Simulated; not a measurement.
# MnSb2O6, a composed functional: a self-consistent calculation at fixed positions

Program: an electronic-structure code (development build), plane waves with its own PAW datasets. The cell is strained, with displaced atoms. It was generated, and needn't be a real material.

## Input

Lengths are in Å, energies in eV and positions fractional. Keys for the starting density, mixing and convergence are left out.

```yaml
crystal:
  lattice:
    - [5.300251, -0.099643, -0.253238]
    - [-2.736414, 4.630568, 0.078378]
    - [-0.226791, -0.049887, 4.820134]
  atoms:
    - { symbol: Mn, position: [0.003749, 0.999114, 0.997611] }
    - { symbol: Sb, position: [0.33322, 0.668634, 0.516663] }
    - { symbol: Sb, position: [0.672351, 0.339595, 0.499576] }
    - { symbol: O, position: [0.355641, 0.004559, 0.264972] }
    - { symbol: O, position: [0.003773, 0.359975, 0.262595] }
    - { symbol: O, position: [0.647038, 0.650175, 0.26011] }
    - { symbol: O, position: [0.993928, 0.638326, 0.728885] }
    - { symbol: O, position: [0.641869, 0.004342, 0.740164] }
    - { symbol: O, position: [0.347225, 0.351985, 0.727086] }
kpoints:
  mp_grid: { grid: [4, 4, 4], shift: [0.0, 0.0, 0.0] }
magnetization:
  spin_polarized: false
scf:
  occupations: { method: fermi_dirac }
  lower_state_search: "off"
hamiltonian:
  pseudopotentials: { kind: paw }
  xc: { exchange: { rpbe: 0.6, rpw86: 0.4 }, correlation: lyp }
basis:
  ecutwfc: 420
```

## Result

- Free energy: -20346.8325 eV per cell, -2260.7592 eV per atom (its zero depends on the PAW datasets)
- Energy extrapolated to zero smearing: -20346.7029 eV per cell
- Valence electrons: 81
- k-points at the start of the run: 36
- Spin: not polarised

Electrons near each atom are the smooth valence density's integral over a sphere (radii in Å: Mn 1.40, Sb 1.40, O 0.95). The spheres may overlap, only waves up to 11 Å⁻¹ are summed, and the values aren't ionic charges.

| Atom | Electrons |
|---|---|
| Mn 1 | 13.89 |
| Sb 2 | 13.64 |
| Sb 3 | 13.69 |
| O 4 | 5.72 |
| O 5 | 5.68 |
| O 6 | 5.63 |
| O 7 | 5.76 |
| O 8 | 5.75 |
| O 9 | 5.69 |

Long-wave Fourier components of the smooth valence density, as its integral over the cell times exp(-iG·r), in electrons:

| h k l | d, Å | Re | Im |
|---|---|---|---|
| 0 0 1 | 4.803 | -13.4 | 1.23 |
| 1 -1 0 | 4.653 | -1.49 | -0.44 |
| 0 1 0 | 4.577 | -1.65 | 0.06 |
| 1 0 0 | 4.498 | -0.71 | -0.19 |
| 1 -1 -1 | 3.469 | 21.7 | 0.73 |
| 1 0 -1 | 3.446 | 19.4 | 0.22 |
| 0 1 -1 | 3.353 | 21.5 | 0.33 |
| 0 1 1 | 3.275 | 20.2 | -0.34 |
| 1 -1 1 | 3.228 | 19.1 | -0.48 |
| 1 0 1 | 3.141 | 19.9 | -0.26 |
| 1 -2 0 | 2.688 | 13.7 | -0.24 |
| 2 -1 0 | 2.640 | 13.7 | -1.01 |
| 1 1 0 | 2.598 | 12.0 | -0.80 |
| 2 -1 -1 | 2.412 | -24.0 | -1.53 |

This state isn't known to be the ground state.
